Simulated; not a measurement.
# O6WBa2NiC, PBE: a self-consistent calculation at fixed positions

Program: an electronic-structure code (development build), plane waves with its own PAW datasets. The cell is a crystal's, with a point defect. It was generated, and needn't be a real material.

## Input

Lengths are in Å, energies in eV and positions fractional. Keys for the starting density, mixing and convergence are left out.

```yaml
crystal:
  lattice:
    - [-0.247444, 4.042024, 4.0634]
    - [3.944552, -0.057143, 3.873099]
    - [4.126475, 4.033646, -0.239067]
  atoms:
    - { symbol: O, position: [0.771527, 0.23846, 0.222487] }
    - { symbol: O, position: [0.238847, 0.762869, 0.232274] }
    - { symbol: O, position: [0.232862, 0.770508, 0.779327] }
    - { symbol: O, position: [0.769387, 0.234031, 0.754968] }
    - { symbol: O, position: [0.240532, 0.22113, 0.774453] }
    - { symbol: O, position: [0.777614, 0.757527, 0.226776] }
    - { symbol: W, position: [0.010126, 0.011363, 0.988094] }
    - { symbol: Ba, position: [0.243524, 0.266183, 0.23109] }
    - { symbol: Ba, position: [0.744043, 0.756464, 0.752281] }
    - { symbol: Ni, position: [0.504291, 0.490285, 0.51318] }
    - { symbol: C, position: [0.757094, 0.230331, 0.520034] }
kpoints:
  mp_grid: { grid: [4, 4, 4], shift: [0.5, 0.0, 0.5] }
magnetization:
  spin_polarized: false
scf:
  occupations: { method: fermi_dirac }
  lower_state_search: "off"
hamiltonian:
  pseudopotentials: { kind: paw }
  xc: pbe
basis:
  ecutwfc: 420
```

## Result

- Free energy: -31777.7553 eV per cell, -2888.8868 eV per atom (its zero depends on the PAW datasets)
- Energy extrapolated to zero smearing: -31777.7215 eV per cell
- Valence electrons: 92
- k-points at the start of the run: 32
- Spin: not polarised

Electrons near each atom are the smooth valence density's integral over a sphere (radii in Å: O 0.95, W 1.40, Ba 1.40, Ni 1.38, C 1.06). The spheres may overlap, only waves up to 11 Å⁻¹ are summed, and the values aren't ionic charges.

| Atom | Electrons |
|---|---|
| O 1 | 5.77 |
| O 2 | 5.72 |
| O 3 | 5.76 |
| O 4 | 5.97 |
| O 5 | 5.80 |
| O 6 | 5.68 |
| W 7 | 13.85 |
| Ba 8 | 7.45 |
| Ba 9 | 7.52 |
| Ni 10 | 18.43 |
| C 11 | 4.98 |

Long-wave Fourier components of the smooth valence density, as its integral over the cell times exp(-iG·r), in electrons:

| h k l | d, Å | Re | Im |
|---|---|---|---|
| 1 0 0 | 4.903 | -1.65 | 2.75 |
| 0 0 1 | 4.891 | -3.40 | 2.40 |
| 0 1 0 | 4.614 | -2.25 | -4.41 |
| 1 1 1 | 4.528 | -5.81 | 0.14 |
| 0 1 1 | 4.142 | 24.5 | 4.42 |
| 1 1 0 | 4.071 | 27.3 | -0.84 |
| 1 0 1 | 4.066 | 23.8 | -6.45 |
| 1 0 -1 | 3.067 | 19.8 | -2.78 |
| 1 -1 0 | 2.926 | 16.3 | -1.08 |
| 0 1 -1 | 2.896 | 17.4 | 1.79 |
| 1 1 2 | 2.877 | 20.5 | -1.60 |
| 2 1 1 | 2.858 | 17.6 | -3.78 |
| 1 2 1 | 2.763 | 16.9 | 1.42 |
| 1 -1 -1 | 2.573 | -5.71 | -0.64 |

This state isn't known to be the ground state.
